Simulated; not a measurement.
# CdGa2S4, r2SCAN: a self-consistent calculation at fixed positions

Program: an electronic-structure code (development build), plane waves with its own PAW datasets. The cell is a known structure type with other elements put in, at an estimated volume. It was generated, and needn't be a real material.

## Input

Lengths are in Å, energies in eV and positions fractional. Keys for the starting density, mixing and convergence are left out.

```yaml
crystal:
  lattice:
    - [0.0, 5.492864, 0.0]
    - [5.492864, 0.0, 0.0]
    - [2.746432, 2.746432, -5.103123]
  atoms:
    - { symbol: Cd, position: [0.0, 0.0, 0.0] }
    - { symbol: Ga, position: [0.5, 0.5, 0.0] }
    - { symbol: Ga, position: [0.75, 0.25, 0.5] }
    - { symbol: S, position: [0.4049, 0.4092, 0.7252] }
    - { symbol: S, position: [0.5908, 0.1301, 0.2748] }
    - { symbol: S, position: [0.8699, 0.8656, 0.7252] }
    - { symbol: S, position: [0.1344, 0.5951, 0.2748] }
kpoints:
  mp_grid: { grid: [4, 4, 4], shift: [0.0, 0.0, 0.0] }
magnetization:
  spin_polarized: false
scf:
  occupations: { method: fermi_dirac, width: 0.0364 }
  lower_state_search: "off"
hamiltonian:
  pseudopotentials: { kind: paw }
  xc: r2scan
basis:
  ecutwfc: 500
```

## Result

- Free energy: -19477.8690 eV per cell, -2782.5527 eV per atom (its zero depends on the PAW datasets)
- Energy extrapolated to zero smearing: -19477.8690 eV per cell
- Valence electrons: 70
- k-points at the start of the run: 14
- Spin: not polarised

Electrons near each atom are the smooth valence density's integral over a sphere (radii in Å: Cd 1.40, Ga 1.40, S 1.32). The spheres may overlap, only waves up to 11 Å⁻¹ are summed, and the values aren't ionic charges.

| Atom | Electrons |
|---|---|
| Cd 1 | 18.78 |
| Ga 2 | 12.39 |
| Ga 3 | 12.39 |
| S 4 | 5.43 |
| S 5 | 5.43 |
| S 6 | 5.43 |
| S 7 | 5.43 |

Long-wave Fourier components of the smooth valence density, as its integral over the cell times exp(-iG·r), in electrons:

| h k l | d, Å | Re | Im |
|---|---|---|---|
| 0 0 1 | 5.103 | 14.2 | 0.00 |
| 0 1 0 | 4.837 | 4.45 | -10.7 |
| 0 1 1 | 4.837 | 4.45 | 10.7 |
| 1 0 0 | 4.837 | 4.45 | 10.7 |
| 1 0 1 | 4.837 | 4.45 | -10.7 |
| 1 1 1 | 3.884 | 15.6 | 0.00 |
| 1 -1 0 | 3.884 | 15.6 | 0.00 |
| 1 1 0 | 3.091 | 32.0 | 10.9 |
| 1 1 2 | 3.091 | 32.0 | -10.9 |
| 1 -1 1 | 3.091 | 32.0 | 10.9 |
| 1 -1 -1 | 3.091 | 32.0 | -10.9 |
| 0 1 2 | 2.892 | 5.36 | -8.76 |
| 0 1 -1 | 2.892 | 5.36 | 8.76 |
| 1 0 2 | 2.892 | 5.36 | 8.76 |

This state isn't known to be the ground state.
